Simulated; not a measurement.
# Cs4Na2V2Cl12, r2SCAN: a self-consistent calculation at fixed positions

Program: an electronic-structure code (development build), plane waves with its own PAW datasets. The cell is a crystal's, with a point defect. It was generated, and needn't be a real material.

## Input

Lengths are in Å, energies in eV and positions fractional. Keys for the starting density, mixing and convergence are left out.

```yaml
crystal:
  lattice:
    - [-5.351676, 0.049571, 5.13487]
    - [5.279139, 0.057947, 5.062333]
    - [0.008375, 10.105288, 0.107518]
  atoms:
    - { symbol: Cs, position: [0.031237, 0.467965, 0.254916], spin: 0.0 }
    - { symbol: Cs, position: [0.494211, 0.974815, 0.787712], spin: 0.0 }
    - { symbol: Cs, position: [0.016542, 0.504831, 0.733985], spin: 0.0 }
    - { symbol: Cs, position: [0.510664, 0.01022, 0.221235], spin: 0.0 }
    - { symbol: Na, position: [0.979701, 0.019794, 0.478985], spin: 0.0 }
    - { symbol: Na, position: [0.476566, 0.504727, 0.992885], spin: 0.0 }
    - { symbol: V, position: [0.020872, 0.006638, 0.013765], spin: 2.0 }
    - { symbol: Cl, position: [0.528545, 0.504682, 0.492347], spin: 0.0 }
    - { symbol: Cl, position: [0.233383, 0.772564, 0.011027], spin: 0.0 }
    - { symbol: Cl, position: [0.709643, 0.291127, 0.484249], spin: 0.0 }
    - { symbol: V, position: [0.021484, 0.016502, 0.757424], spin: 2.0 }
    - { symbol: Cl, position: [0.484523, 0.510939, 0.294131], spin: 0.0 }
    - { symbol: Cl, position: [0.261882, 0.749103, 0.490222], spin: 0.0 }
    - { symbol: Cl, position: [0.787078, 0.266589, 0.982018], spin: 0.0 }
    - { symbol: Cl, position: [0.007622, 0.004469, 0.21514], spin: 0.0 }
    - { symbol: Cl, position: [0.519609, 0.448613, 0.73541], spin: 0.0 }
    - { symbol: Cl, position: [0.2432, 0.31734, 0.507419], spin: 0.0 }
    - { symbol: Cl, position: [0.801452, 0.770258, 0.010613], spin: 0.0 }
    - { symbol: Cl, position: [0.210742, 0.252685, 0.989415], spin: 0.0 }
    - { symbol: Cl, position: [0.729094, 0.712102, 0.492265], spin: 0.0 }
kpoints:
  mp_grid: { grid: [3, 3, 2], shift: [0.0, 0.0, 0.5] }
magnetization:
  spin_polarized: true
scf:
  occupations: { method: gaussian, width: 0.0269 }
hamiltonian:
  pseudopotentials: { kind: paw }
  xc: r2scan
basis:
  ecutwfc: 500
```

## Result

- Free energy: -44577.8007 eV per cell, -2228.8900 eV per atom (its zero depends on the PAW datasets)
- Energy extrapolated to zero smearing: -44577.7954 eV per cell
- Valence electrons: 164
- k-points at the start of the run: 9
- Spin: collinear
- Total spin moment of the cell: about 4.8 μB

Electrons near each atom are the smooth valence density's integral over a sphere (radii in Å: Cs 1.40, Na 1.40, V 1.40, Cl 1.28). The spheres may overlap, only waves up to 11 Å⁻¹ are summed, and the values aren't ionic charges. The spin moments are the program's own, from other spheres that don't overlap.

| Atom | Electrons | Spin moment, μB |
|---|---|---|
| Cs 1 | 6.70 | 0.00 |
| Cs 2 | 6.69 | 0.02 |
| Cs 3 | 6.70 | 0.02 |
| Cs 4 | 6.68 | 0.00 |
| Na 5 | 8.27 | -0.01 |
| Na 6 | 8.25 | -0.01 |
| V 7 | 12.64 | 1.83 |
| Cl 8 | 6.59 | -0.79 |
| Cl 9 | 6.30 | 0.02 |
| Cl 10 | 6.33 | -0.26 |
| V 11 | 11.74 | 3.18 |
| Cl 12 | 6.37 | -0.14 |
| Cl 13 | 6.20 | -0.08 |
| Cl 14 | 6.23 | 0.02 |
| Cl 15 | 6.45 | 0.03 |
| Cl 16 | 6.23 | -0.05 |
| Cl 17 | 6.25 | -0.08 |
| Cl 18 | 6.29 | 0.04 |
| Cl 19 | 6.34 | 0.04 |
| Cl 20 | 6.34 | -0.23 |

Long-wave Fourier components of the smooth valence density, as the integral over the cell of the density times exp(-iG·r), in electrons:

| h k l | d, Å | Re | Im |
|---|---|---|---|
| 0 0 1 | 10.104 | 7.60 | 3.08 |
| 1 0 0 | 7.410 | 14.1 | -4.89 |
| 0 1 0 | 7.307 | 6.53 | -4.09 |
| 1 0 1 | 6.016 | 9.68 | -0.95 |
| 0 1 1 | 5.968 | 17.2 | 2.97 |
| 1 0 -1 | 5.935 | 8.54 | -7.61 |
| 0 1 -1 | 5.875 | 12.2 | -2.86 |
| 1 -1 0 | 5.315 | 35.0 | 2.44 |
| 1 1 0 | 5.097 | 36.1 | -4.53 |
| 0 0 2 | 5.052 | 27.1 | 4.06 |
| 1 -1 -1 | 4.707 | -0.15 | -4.32 |
| 1 -1 1 | 4.700 | 7.58 | 2.87 |
| 1 1 1 | 4.590 | 5.33 | 1.99 |
| 1 1 -1 | 4.513 | 1.34 | -3.88 |

This state isn't known to be the ground state.
